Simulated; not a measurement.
# La2Co2O6, r2SCAN: a self-consistent calculation at fixed positions

Program: an electronic-structure code (development build), plane waves with its own PAW datasets. The cell is a slab in vacuum. It was generated, and needn't be a real material.

## Input

Lengths are in Å, energies in eV and positions fractional. Keys for the starting density, mixing and convergence are left out.

```yaml
crystal:
  lattice:
    - [3.786125, 0.0, 0.0]
    - [0.005582, 5.352887, 0.0]
    - [0.0, 0.0, 21.31184347]
  atoms:
    - { symbol: La, position: [0.017962, 0.372499, 0.47199518] }
    - { symbol: La, position: [0.986401, 0.86246, 0.59435643] }
    - { symbol: Co, position: [0.510097, 0.895659, 0.46236468] }
    - { symbol: Co, position: [0.484531, 0.337038, 0.60116074] }
    - { symbol: O, position: [0.443339, 0.118522, 0.39883927] }
    - { symbol: O, position: [0.524877, 0.637055, 0.53413697] }
    - { symbol: O, position: [0.510997, 0.572923, 0.40029002] }
    - { symbol: O, position: [0.511622, 0.118346, 0.53076142] }
    - { symbol: O, position: [0.986034, 0.886688, 0.46046691] }
    - { symbol: O, position: [0.079479, 0.369649, 0.60050249] }
kpoints:
  mp_grid: { grid: [5, 4, 1], shift: [0.0, 0.5, 0.0] }
magnetization:
  spin_polarized: false
scf:
  occupations: { method: cold, width: 0.0486 }
  lower_state_search: "off"
hamiltonian:
  pseudopotentials: { kind: paw }
  xc: r2scan
efield:
  axis: 3
  dipole_correction: true
  amplitude: -0.298
basis:
  ecutwfc: 500
```

## Result

- Free energy: -26202.4649 eV per cell, -2620.2465 eV per atom (its zero depends on the PAW datasets)
- Energy extrapolated to zero smearing: -26202.4643 eV per cell
- Valence electrons: 92
- k-points at the start of the run: 10
- Spin: not polarised

Electrons near each atom are the smooth valence density's integral over a sphere (radii in Å: La 1.40, Co 1.39, O 0.95). The spheres may overlap, only waves up to 11 Å⁻¹ are summed, and the values aren't ionic charges.

| Atom | Electrons |
|---|---|
| La 1 | 8.09 |
| La 2 | 8.11 |
| Co 3 | 17.69 |
| Co 4 | 18.00 |
| O 5 | 5.43 |
| O 6 | 5.67 |
| O 7 | 5.37 |
| O 8 | 5.74 |
| O 9 | 5.69 |
| O 10 | 5.89 |

Long-wave Fourier components of the smooth valence density, as its integral over the cell times exp(-iG·r), in electrons:

| h k l | d, Å | Re | Im |
|---|---|---|---|
| 0 0 1 | 21.312 | -81.3 | 7.52 |
| 0 0 2 | 10.656 | 53.8 | -10.3 |
| 0 0 3 | 7.104 | -20.7 | 6.26 |
| 0 1 0 | 5.353 | 3.65 | -4.80 |
| 0 0 4 | 5.328 | -6.25 | 2.88 |
| 0 1 1 | 5.192 | 3.37 | -4.24 |
| 0 1 -1 | 5.192 | -13.1 | 9.04 |
| 0 1 2 | 4.783 | -5.74 | 15.1 |
| 0 1 -2 | 4.783 | 21.6 | -7.85 |
| 0 1 3 | 4.275 | 3.51 | -23.7 |
| 0 1 -3 | 4.275 | -25.8 | 3.02 |
| 0 0 5 | 4.262 | 19.5 | -13.3 |
| 1 0 0 | 3.786 | -26.7 | -2.79 |
| 0 1 4 | 3.776 | 1.22 | 26.7 |

This state isn't known to be the ground state.
